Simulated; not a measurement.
# Ba2Co2S4, r2SCAN: a self-consistent calculation at fixed positions

Program: an electronic-structure code (development build), plane waves with its own PAW datasets. The cell is strained, with displaced atoms. It was generated, and needn't be a real material.

## Input

Lengths are in Å, energies in eV and positions fractional. Keys for the starting density, mixing and convergence are left out.

```yaml
crystal:
  lattice:
    - [4.648076, 0.002127, -0.001931]
    - [0.004156, 9.070873, -0.008497]
    - [-0.036792, -0.004361, 4.631031]
  atoms:
    - { symbol: Ba, position: [0.77353, 0.227741, 0.754375] }
    - { symbol: Ba, position: [0.258605, 0.789467, 0.219598] }
    - { symbol: Co, position: [0.754339, 0.59641, 0.709226], spin: 3.0 }
    - { symbol: Co, position: [0.248904, 0.420309, 0.263183], spin: -3.0 }
    - { symbol: S, position: [0.749694, 0.842871, 0.725502] }
    - { symbol: S, position: [0.25246, 0.156534, 0.304247] }
    - { symbol: S, position: [0.771849, 0.482669, 0.249864] }
    - { symbol: S, position: [0.221088, 0.497977, 0.74792] }
kpoints:
  mp_grid: { grid: [4, 2, 4], shift: [0.5, 0.0, 0.0] }
magnetization:
  spin_polarized: true
  magnetic_field: -2.27
scf:
  occupations: { method: fermi_dirac }
hamiltonian:
  pseudopotentials: { kind: paw }
  xc: r2scan
basis:
  ecutwfc: 500
```

## Result

- Free energy: -25825.8590 eV per cell, -3228.2324 eV per atom (its zero depends on the PAW datasets)
- Energy extrapolated to zero smearing: -25825.8298 eV per cell
- Valence electrons: 78
- k-points at the start of the run: 16
- Spin: collinear
- Total spin moment of the cell: about 0.1 μB

Electrons near each atom are the smooth valence density's integral over a sphere (radii in Å: Ba 1.40, Co 1.39, S 1.32). The spheres may overlap, only waves up to 11 Å⁻¹ are summed, and the values aren't ionic charges. The spin moments are the program's own, from other spheres that don't overlap.

| Atom | Electrons | Spin moment, μB |
|---|---|---|
| Ba 1 | 7.33 | 0.01 |
| Ba 2 | 7.31 | -0.01 |
| Co 3 | 16.42 | 2.27 |
| Co 4 | 16.45 | -2.22 |
| S 5 | 5.36 | 0.07 |
| S 6 | 5.31 | -0.08 |
| S 7 | 5.48 | 0.03 |
| S 8 | 5.47 | 0.02 |

Long-wave Fourier components of the smooth valence density, as the integral over the cell of the density times exp(-iG·r), in electrons:

| h k l | d, Å | Re | Im |
|---|---|---|---|
| 0 1 0 | 9.071 | -29.2 | 0.57 |
| 1 0 0 | 4.648 | 2.38 | 0.00 |
| 0 0 1 | 4.631 | -5.87 | -0.11 |
| 0 2 0 | 4.535 | 7.16 | 0.79 |
| 1 1 0 | 4.138 | -12.6 | -0.74 |
| 1 -1 0 | 4.135 | 9.20 | 1.09 |
| 0 1 -1 | 4.128 | 14.4 | -0.65 |
| 0 1 1 | 4.121 | -7.97 | 0.60 |
| 1 0 -1 | 3.294 | 33.2 | -3.51 |
| 1 0 1 | 3.267 | -33.2 | -1.04 |
| 1 2 0 | 3.248 | 20.5 | -3.18 |
| 1 -2 0 | 3.245 | -19.0 | -2.42 |
| 0 2 -1 | 3.243 | -22.6 | 5.98 |
| 0 2 1 | 3.237 | 18.7 | 0.03 |

This state isn't known to be the ground state.
